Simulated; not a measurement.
# RbBr2, a composed functional: a self-consistent calculation at fixed positions

Program: an electronic-structure code (development build), plane waves with its own PAW datasets. The cell is a known structure type with other elements put in, then strained and with its atoms displaced. It was generated, and needn't be a real material.

## Input

Lengths are in Å, energies in eV and positions fractional. Keys for the starting density, mixing and convergence are left out.

```yaml
crystal:
  lattice:
    - [-0.029684, 3.853486, 3.87583]
    - [3.836385, -0.021381, 3.867527]
    - [3.7506, 3.759398, 0.064405]
  atoms:
    - { symbol: Rb, position: [0.026901, 0.00016, 0.99538] }
    - { symbol: Br, position: [0.232933, 0.256894, 0.292254] }
    - { symbol: Br, position: [0.71654, 0.734152, 0.755022] }
kpoints:
  mp_grid: { grid: [4, 4, 4], shift: [0.5, 0.5, 0.0] }
magnetization:
  spin_polarized: false
scf:
  occupations: { method: fermi_dirac }
  lower_state_search: "off"
hamiltonian:
  pseudopotentials: { kind: paw }
  xc: { exchange: r2scan, correlation: pbe }
basis:
  ecutwfc: 500
```

## Result

- Free energy: -8865.3330 eV per cell, -2955.1110 eV per atom (its zero depends on the PAW datasets)
- Energy extrapolated to zero smearing: -8865.2411 eV per cell
- Valence electrons: 23
- k-points at the start of the run: 32
- Spin: not polarised

Electrons near each atom are the smooth valence density's integral over a sphere (radii in Å: Rb 1.40, Br 1.40). The spheres may overlap, only waves up to 11 Å⁻¹ are summed, and the values aren't ionic charges.

| Atom | Electrons |
|---|---|
| Rb 1 | 7.51 |
| Br 2 | 5.98 |
| Br 3 | 5.98 |

Long-wave Fourier components of the smooth valence density, as its integral over the cell times exp(-iG·r), in electrons:

| h k l | d, Å | Re | Im |
|---|---|---|---|
| 1 0 0 | 4.463 | 5.48 | -1.10 |
| 0 1 0 | 4.450 | 5.36 | -0.03 |
| 1 1 1 | 4.417 | 8.18 | -0.77 |
| 0 0 1 | 4.319 | 4.84 | 0.33 |
| 1 1 0 | 3.839 | -2.65 | -2.43 |
| 1 0 1 | 3.815 | -2.70 | -0.84 |
| 0 1 1 | 3.807 | -2.57 | 1.11 |
| 1 -1 0 | 2.737 | 8.30 | 0.01 |
| 2 1 1 | 2.733 | 7.89 | -0.24 |
| 1 2 1 | 2.724 | 8.02 | -0.22 |
| 1 0 -1 | 2.683 | 7.74 | 0.66 |
| 0 1 -1 | 2.680 | 7.92 | 0.68 |
| 1 1 2 | 2.655 | 7.53 | -0.84 |
| 2 0 1 | 2.330 | 3.25 | -0.69 |

This state isn't known to be the ground state.
